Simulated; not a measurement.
# AsSeCa2, LDA with spin-orbit coupling: a self-consistent calculation at fixed positions

Program: an electronic-structure code (development build), plane waves with its own PAW datasets. The cell is a known structure type with other elements put in, then strained and with its atoms displaced. It was generated, and needn't be a real material.

## Input

Lengths are in Å, energies in eV and positions fractional. Keys for the starting density, mixing and convergence are left out.

```yaml
crystal:
  lattice:
    - [1.990194, 3.521818, 0.040186]
    - [-2.042777, 3.552177, 0.063722]
    - [-2.06502, 1.295549, 7.013138]
  atoms:
    - { symbol: As, position: [0.499387, 0.988687, 0.4978] }
    - { symbol: Se, position: [0.972292, 0.038751, 0.985045] }
    - { symbol: Ca, position: [0.232591, 0.54101, 0.708871] }
    - { symbol: Ca, position: [0.78429, 0.443506, 0.316522] }
kpoints:
  mp_grid: { grid: [5, 5, 3], shift: [0.0, 0.5, 0.0] }
magnetization:
  noncollinear: true
  spin_orbit: true
scf:
  occupations: { method: cold, width: 0.0493 }
hamiltonian:
  pseudopotentials: { kind: paw_fr }
  xc: lda
basis:
  ecutwfc: 420
```

## Result

- Free energy: -13706.9448 eV per cell, -3426.7362 eV per atom (its zero depends on the PAW datasets)
- Energy extrapolated to zero smearing: -13706.9459 eV per cell
- Valence electrons: 51
- k-points at the start of the run: 38
- Spin: spinor wavefunctions, with every site's spin moment under 0.01 μB

Electrons near each atom are the smooth valence density's integral over a sphere (radii in Å: As 1.40, Se 1.40, Ca 1.40). The spheres may overlap, only waves up to 11 Å⁻¹ are summed, and the values aren't ionic charges.

| Atom | Electrons |
|---|---|
| As 1 | 14.35 |
| Se 2 | 14.87 |
| Ca 3 | 8.60 |
| Ca 4 | 8.63 |

Long-wave Fourier components of the smooth valence density, as its integral over the cell times exp(-iG·r), in electrons:

| h k l | d, Å | Re | Im |
|---|---|---|---|
| 0 0 1 | 6.981 | -4.87 | 1.67 |
| 0 0 2 | 3.491 | 13.2 | 4.13 |
| 0 1 1 | 3.490 | 1.07 | -2.77 |
| 1 1 0 | 3.470 | 2.57 | -1.66 |
| 1 0 0 | 3.436 | 2.60 | 1.88 |
| 1 1 1 | 3.380 | 10.6 | 2.29 |
| 0 1 0 | 3.317 | 10.5 | -2.60 |
| 1 0 -1 | 3.299 | 10.4 | 0.49 |
| 0 1 2 | 2.958 | 31.0 | -0.73 |
| 1 0 1 | 2.905 | 29.7 | 1.74 |
| 1 1 -1 | 2.891 | 29.9 | -0.40 |
| 1 1 2 | 2.741 | 5.94 | -0.63 |
| 1 0 -2 | 2.671 | 5.70 | 0.61 |
| 0 1 -1 | 2.666 | 6.22 | -3.07 |

This state isn't known to be the ground state.
